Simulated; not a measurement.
# LiPtGe2, PBEsol: a self-consistent calculation at fixed positions

Program: an electronic-structure code (development build), plane waves with its own PAW datasets. The cell is a known structure type with other elements put in, at an estimated volume, with no exact symmetry. It was generated, and needn't be a real material.

## Input

Lengths are in Å, energies in eV and positions fractional. Keys for the starting density, mixing and convergence are left out.

```yaml
crystal:
  lattice:
    - [0.06255083, 3.14248893, 2.95920557]
    - [3.08367521, 0.09655882, 2.92519757]
    - [3.09687359, 3.12167832, 0.08336144]
  atoms:
    - { symbol: Li, position: [0.978849, 0.998115, 0.007623] }
    - { symbol: Pt, position: [0.496436, 0.511182, 0.497742] }
    - { symbol: Ge, position: [0.246489, 0.244819, 0.240571] }
    - { symbol: Ge, position: [0.764611, 0.749587, 0.733816] }
kpoints:
  mp_grid: { grid: [5, 5, 5], shift: [0.0, 0.5, 0.5] }
magnetization:
  spin_polarized: false
scf:
  occupations: { method: gaussian, width: 0.0637 }
  lower_state_search: "off"
hamiltonian:
  pseudopotentials: { kind: paw }
  xc: pbesol
basis:
  ecutwfc: 420
```

## Result

- Free energy: -21095.0180 eV per cell, -5273.7545 eV per atom (its zero depends on the PAW datasets)
- Energy extrapolated to zero smearing: -21095.0161 eV per cell
- Valence electrons: 49
- k-points at the start of the run: 63
- Spin: not polarised

Electrons near each atom are the smooth valence density's integral over a sphere (radii in Å: Li 1.40, Pt 1.40, Ge 1.40). The spheres may overlap, only waves up to 11 Å⁻¹ are summed, and the values aren't ionic charges.

| Atom | Electrons |
|---|---|
| Li 1 | 3.25 |
| Pt 2 | 17.33 |
| Ge 3 | 13.21 |
| Ge 4 | 13.19 |

Long-wave Fourier components of the smooth valence density, as its integral over the cell times exp(-iG·r), in electrons:

| h k l | d, Å | Re | Im |
|---|---|---|---|
| 1 1 1 | 3.570 | -11.5 | 0.56 |
| 1 0 0 | 3.475 | -9.08 | -0.04 |
| 0 0 1 | 3.438 | -10.6 | -0.31 |
| 0 1 0 | 3.422 | -9.80 | 0.89 |
| 1 0 1 | 3.081 | -6.60 | -0.32 |
| 0 1 1 | 3.058 | -6.54 | -2.61 |
| 1 1 0 | 2.899 | -6.66 | 0.10 |
| 1 1 2 | 2.197 | 24.4 | 2.16 |
| 2 1 1 | 2.154 | 24.0 | 0.70 |
| 1 -1 0 | 2.145 | 23.9 | 0.05 |
| 1 2 1 | 2.121 | 23.6 | 0.66 |
| 1 0 -1 | 2.087 | 23.2 | -1.39 |
| 0 1 -1 | 2.071 | 23.1 | -1.42 |
| 2 1 2 | 1.883 | -3.01 | 0.37 |

This state isn't known to be the ground state.
